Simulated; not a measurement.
# NCa2, a composed functional: a self-consistent calculation at fixed positions

Program: an electronic-structure code (development build), plane waves with its own PAW datasets. The cell is strained, with displaced atoms. It was generated, and needn't be a real material.

## Input

Lengths are in Å, energies in eV and positions fractional. Keys for the starting density, mixing and convergence are left out.

```yaml
crystal:
  lattice:
    - [3.516963, -0.008108, -0.016314]
    - [-1.765503, 3.052092, 0.019467]
    - [-1.788546, 1.042257, 5.991588]
  atoms:
    - { symbol: "N", position: [0.981913, 0.992979, 0.004351] }
    - { symbol: Ca, position: [0.30665, 0.777732, 0.778291] }
    - { symbol: Ca, position: [0.73608, 0.217561, 0.202249] }
kpoints:
  mp_grid: { grid: [6, 6, 3], shift: [0.0, 0.5, 0.0] }
magnetization:
  spin_polarized: false
scf:
  occupations: { method: gaussian, width: 0.0649 }
  lower_state_search: "off"
hamiltonian:
  pseudopotentials: { kind: paw }
  xc:
    exchange: { pbe: { weight: 1.0, kappa: 1.146, mu: 0.2389 } }
    correlation: lda
basis:
  ecutwfc: 420
```

## Result

- Free energy: -4086.9801 eV per cell, -1362.3267 eV per atom (its zero depends on the PAW datasets)
- Energy extrapolated to zero smearing: -4086.9787 eV per cell
- Valence electrons: 25
- k-points at the start of the run: 54
- Spin: not polarised

Electrons near each atom are the smooth valence density's integral over a sphere (radii in Å: N 1.02, Ca 1.40). The spheres may overlap, only waves up to 11 Å⁻¹ are summed, and the values aren't ionic charges.

| Atom | Electrons |
|---|---|
| N 1 | 4.87 |
| Ca 2 | 8.64 |
| Ca 3 | 8.72 |

Long-wave Fourier components of the smooth valence density, as the integral over the cell of the density times exp(-iG·r), in electrons:

| h k l | d, Å | Re | Im |
|---|---|---|---|
| 0 0 1 | 5.979 | 8.76 | 0.09 |
| 1 -1 -1 | 3.015 | 1.42 | 0.84 |
| 0 1 0 | 3.001 | 5.82 | 0.18 |
| 1 0 0 | 2.995 | 1.21 | 0.78 |
| 0 0 2 | 2.990 | -6.24 | -1.42 |
| 0 1 1 | 2.892 | -6.50 | -0.70 |
| 1 0 -1 | 2.883 | -7.34 | 2.62 |
| 1 -1 0 | 2.879 | -7.39 | 1.87 |
| 1 -1 -2 | 2.537 | 11.6 | -1.94 |
| 0 1 -1 | 2.512 | 12.7 | -0.23 |
| 1 0 1 | 2.511 | 11.7 | -0.34 |
| 0 1 2 | 2.331 | -2.81 | -0.77 |
| 1 0 -2 | 2.324 | 0.43 | 1.01 |
| 1 -1 1 | 2.311 | 0.27 | 0.33 |

This state isn't known to be the ground state.
